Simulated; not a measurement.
# Ta2S4Sn2, r2SCAN: a self-consistent calculation at fixed positions

Program: an electronic-structure code (development build), plane waves with its own PAW datasets. The cell is strained, with displaced atoms. It was generated, and needn't be a real material.

## Input

Lengths are in Å, energies in eV and positions fractional. Keys for the starting density, mixing and convergence are left out.

```yaml
crystal:
  lattice:
    - [1.722892, 2.90438, 0.029145]
    - [-1.59938, 2.83307, 0.006821]
    - [0.117738, 0.109517, 17.563878]
  atoms:
    - { symbol: Ta, position: [0.258152, 0.362056, 0.250947] }
    - { symbol: Ta, position: [0.635259, 0.693424, 0.751508] }
    - { symbol: S, position: [0.002283, 0.008498, 0.15966] }
    - { symbol: S, position: [0.978775, 0.002353, 0.656958] }
    - { symbol: S, position: [0.017666, 0.003027, 0.338489] }
    - { symbol: S, position: [0.00974, 0.971672, 0.835126] }
    - { symbol: Sn, position: [0.03657, 0.972939, 0.996727] }
    - { symbol: Sn, position: [0.995231, 0.996221, 0.508116] }
kpoints:
  mp_grid: { grid: [6, 6, 1], shift: [0.5, 0.0, 0.0] }
magnetization:
  spin_polarized: false
scf:
  occupations: { method: fermi_dirac }
  lower_state_search: "off"
hamiltonian:
  pseudopotentials: { kind: paw }
  xc: r2scan
basis:
  ecutwfc: 500
```

## Result

- Free energy: -35595.7665 eV per cell, -4449.4708 eV per atom (its zero depends on the PAW datasets)
- Energy extrapolated to zero smearing: -35595.7266 eV per cell
- Valence electrons: 78
- k-points at the start of the run: 18
- Spin: not polarised

Electrons near each atom are the smooth valence density's integral over a sphere (radii in Å: Ta 1.40, S 1.32, Sn 1.40). The spheres may overlap, only waves up to 11 Å⁻¹ are summed, and the values aren't ionic charges.

| Atom | Electrons |
|---|---|
| Ta 1 | 11.42 |
| Ta 2 | 11.38 |
| S 3 | 5.54 |
| S 4 | 5.53 |
| S 5 | 5.62 |
| S 6 | 5.66 |
| Sn 7 | 12.07 |
| Sn 8 | 12.10 |

Long-wave Fourier components of the smooth valence density, as the integral over the cell of the density times exp(-iG·r), in electrons:

| h k l | d, Å | Re | Im |
|---|---|---|---|
| 0 0 1 | 17.562 | -0.13 | 0.98 |
| 0 0 2 | 8.781 | -7.39 | -0.71 |
| 0 0 3 | 5.854 | -0.05 | 2.43 |
| 0 0 4 | 4.390 | 28.9 | -2.42 |
| 0 0 5 | 3.512 | 0.98 | 3.34 |
| 1 0 0 | 2.928 | 21.1 | -3.30 |
| 0 0 6 | 2.927 | 12.9 | 0.13 |
| 1 0 1 | 2.896 | -11.7 | -5.36 |
| 1 0 -1 | 2.880 | 11.0 | 1.22 |
| 1 1 0 | 2.867 | 17.6 | -1.19 |
| 1 1 1 | 2.835 | 8.56 | 1.19 |
| 1 1 -1 | 2.824 | -8.65 | -2.95 |
| 0 1 0 | 2.821 | 18.4 | 2.76 |
| 1 0 2 | 2.792 | 15.9 | -0.53 |

This state isn't known to be the ground state.
